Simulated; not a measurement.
# CoHfTe6, HSE06: a self-consistent calculation at fixed positions

Program: an electronic-structure code (development build), plane waves with its own PAW datasets. The cell is a known structure type with other elements put in, at an estimated volume. It was generated, and needn't be a real material.

## Input

Lengths are in Å, energies in eV and positions fractional. Keys for the starting density, mixing and convergence are left out.

```yaml
crystal:
  lattice:
    - [7.495029, 0.0, 0.0]
    - [-3.747515, 6.490893, 0.0]
    - [-3.747515, 2.163631, 6.390753]
  atoms:
    - { symbol: Co, position: [0.0, 0.0, 0.0] }
    - { symbol: Hf, position: [0.5, 0.5, 0.5] }
    - { symbol: Te, position: [0.168, 0.249, 0.252] }
    - { symbol: Te, position: [0.751, 0.667, 0.252] }
    - { symbol: Te, position: [0.333, 0.832, 0.252] }
    - { symbol: Te, position: [0.832, 0.751, 0.748] }
    - { symbol: Te, position: [0.249, 0.333, 0.748] }
    - { symbol: Te, position: [0.667, 0.168, 0.748] }
kpoints:
  mp_grid: { grid: [2, 2, 2], shift: [0, 0, 0] }
magnetization:
  spin_polarized: false
scf:
  occupations: { method: fermi_dirac }
hamiltonian:
  pseudopotentials: { kind: paw }
  xc: hse06
basis:
  ecutwfc: 420
```

## Result

The hybrid ran on the mesh above. Its free energy and density were then corrected to a 3×3×3 mesh, by adding the change that a PBE run showed between the two meshes.

- Free energy: -62748.9669 eV per cell, -7843.6209 eV per atom (its zero depends on the PAW datasets)
- Valence electrons: 139
- k-points at the start of the run: 4
- Spin: not polarised

Electrons near each atom are the smooth valence density's integral over a sphere (radii in Å: Co 1.39, Hf 1.40, Te 1.40). The spheres may overlap, only waves up to 11 Å⁻¹ are summed, and the values aren't ionic charges.

| Atom | Electrons |
|---|---|
| Co 1 | 16.24 |
| Hf 2 | 24.03 |
| Te 3 | 14.00 |
| Te 4 | 14.00 |
| Te 5 | 14.00 |
| Te 6 | 14.00 |
| Te 7 | 14.00 |
| Te 8 | 14.00 |

Long-wave Fourier components of the smooth valence density, as its integral over the cell times exp(-iG·r), in electrons:

| h k l | d, Å | Re | Im |
|---|---|---|---|
| 0 0 1 | 6.391 | -8.68 | 0.00 |
| 1 0 0 | 6.148 | -7.52 | 0.00 |
| 1 -1 -1 | 6.148 | -7.52 | 0.00 |
| 0 1 0 | 6.148 | -7.52 | 0.00 |
| 0 1 1 | 5.375 | 56.9 | 0.00 |
| 1 0 -1 | 5.375 | 56.9 | 0.00 |
| 1 -1 0 | 5.375 | 56.9 | 0.00 |
| 0 1 -1 | 3.856 | 17.2 | 0.00 |
| 1 0 1 | 3.856 | 17.2 | 0.00 |
| 1 -1 -2 | 3.856 | 17.2 | 0.00 |
| 1 1 0 | 3.748 | 6.25 | 0.00 |
| 2 -1 -1 | 3.748 | 6.25 | 0.00 |
| 1 -2 -1 | 3.748 | 6.25 | 0.00 |
| 0 1 2 | 3.301 | -5.56 | 0.00 |

This state isn't known to be the ground state.
